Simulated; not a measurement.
# Au4Ba2P8, r2SCAN: a self-consistent calculation at fixed positions

Program: an electronic-structure code (development build), plane waves with its own PAW datasets. The cell is strained, with displaced atoms. It was generated, and needn't be a real material.

## Input

Lengths are in Å, energies in eV and positions fractional. Keys for the starting density, mixing and convergence are left out.

```yaml
crystal:
  lattice:
    - [-3.001083, 4.521113, 0.128336]
    - [2.92323, 0.258938, 11.083261]
    - [3.106641, 4.598696, 0.050389]
  atoms:
    - { symbol: Au, position: [0.264363, 0.576852, 0.956631] }
    - { symbol: Au, position: [0.929743, 0.919645, 0.33266] }
    - { symbol: Au, position: [0.679748, 0.432808, 0.034497] }
    - { symbol: Au, position: [0.028786, 0.073672, 0.73587] }
    - { symbol: Ba, position: [0.151511, 0.23936, 0.1131] }
    - { symbol: Ba, position: [0.891836, 0.761045, 0.88583] }
    - { symbol: P, position: [0.088784, 0.595458, 0.41072] }
    - { symbol: P, position: [0.471752, 0.595405, 0.492848] }
    - { symbol: P, position: [0.495532, 0.898138, 0.465727] }
    - { symbol: P, position: [0.362383, 0.912314, 0.124216] }
    - { symbol: P, position: [0.823879, 0.403492, 0.611077] }
    - { symbol: P, position: [0.564547, 0.390067, 0.521768] }
    - { symbol: P, position: [0.460411, 0.091017, 0.507974] }
    - { symbol: P, position: [0.642332, 0.100992, 0.871184] }
kpoints:
  mp_grid: { grid: [4, 2, 4], shift: [0.5, 0.0, 0.0] }
magnetization:
  spin_polarized: false
scf:
  occupations: { method: cold, width: 0.0287 }
  lower_state_search: "off"
hamiltonian:
  pseudopotentials: { kind: paw }
  xc: r2scan
basis:
  ecutwfc: 500
```

## Result

- Free energy: -70657.5721 eV per cell, -5046.9694 eV per atom (its zero depends on the PAW datasets)
- Energy extrapolated to zero smearing: -70657.5716 eV per cell
- Valence electrons: 136
- k-points at the start of the run: 16
- Spin: not polarised

Electrons near each atom are the smooth valence density's integral over a sphere (radii in Å: Au 1.40, Ba 1.40, P 1.39). The spheres may overlap, only waves up to 11 Å⁻¹ are summed, and the values aren't ionic charges.

| Atom | Electrons |
|---|---|
| Au 1 | 18.01 |
| Au 2 | 18.29 |
| Au 3 | 18.00 |
| Au 4 | 18.48 |
| Ba 5 | 7.34 |
| Ba 6 | 7.36 |
| P 7 | 4.63 |
| P 8 | 4.60 |
| P 9 | 5.03 |
| P 10 | 4.86 |
| P 11 | 5.63 |
| P 12 | 5.43 |
| P 13 | 4.84 |
| P 14 | 5.18 |

Long-wave Fourier components of the smooth valence density, as its integral over the cell times exp(-iG·r), in electrons:

| h k l | d, Å | Re | Im |
|---|---|---|---|
| 0 1 0 | 11.113 | 0.99 | 1.27 |
| 0 2 0 | 5.556 | 34.9 | -0.23 |
| 0 1 1 | 5.001 | -18.5 | -2.28 |
| 0 0 1 | 4.999 | 16.5 | 3.17 |
| 1 0 0 | 4.937 | 16.7 | 2.40 |
| 1 -1 0 | 4.847 | 20.3 | -2.32 |
| 1 0 1 | 4.556 | -0.34 | -1.08 |
| 1 1 1 | 4.276 | 14.7 | 5.93 |
| 1 1 0 | 4.237 | 31.3 | 5.53 |
| 0 2 1 | 4.221 | 28.9 | -4.39 |
| 0 1 -1 | 4.216 | -32.9 | -2.80 |
| 1 -1 1 | 4.158 | -12.6 | -0.43 |
| 1 -2 0 | 4.073 | 31.9 | 7.82 |
| 0 3 0 | 3.704 | -3.77 | 0.91 |

This state isn't known to be the ground state.
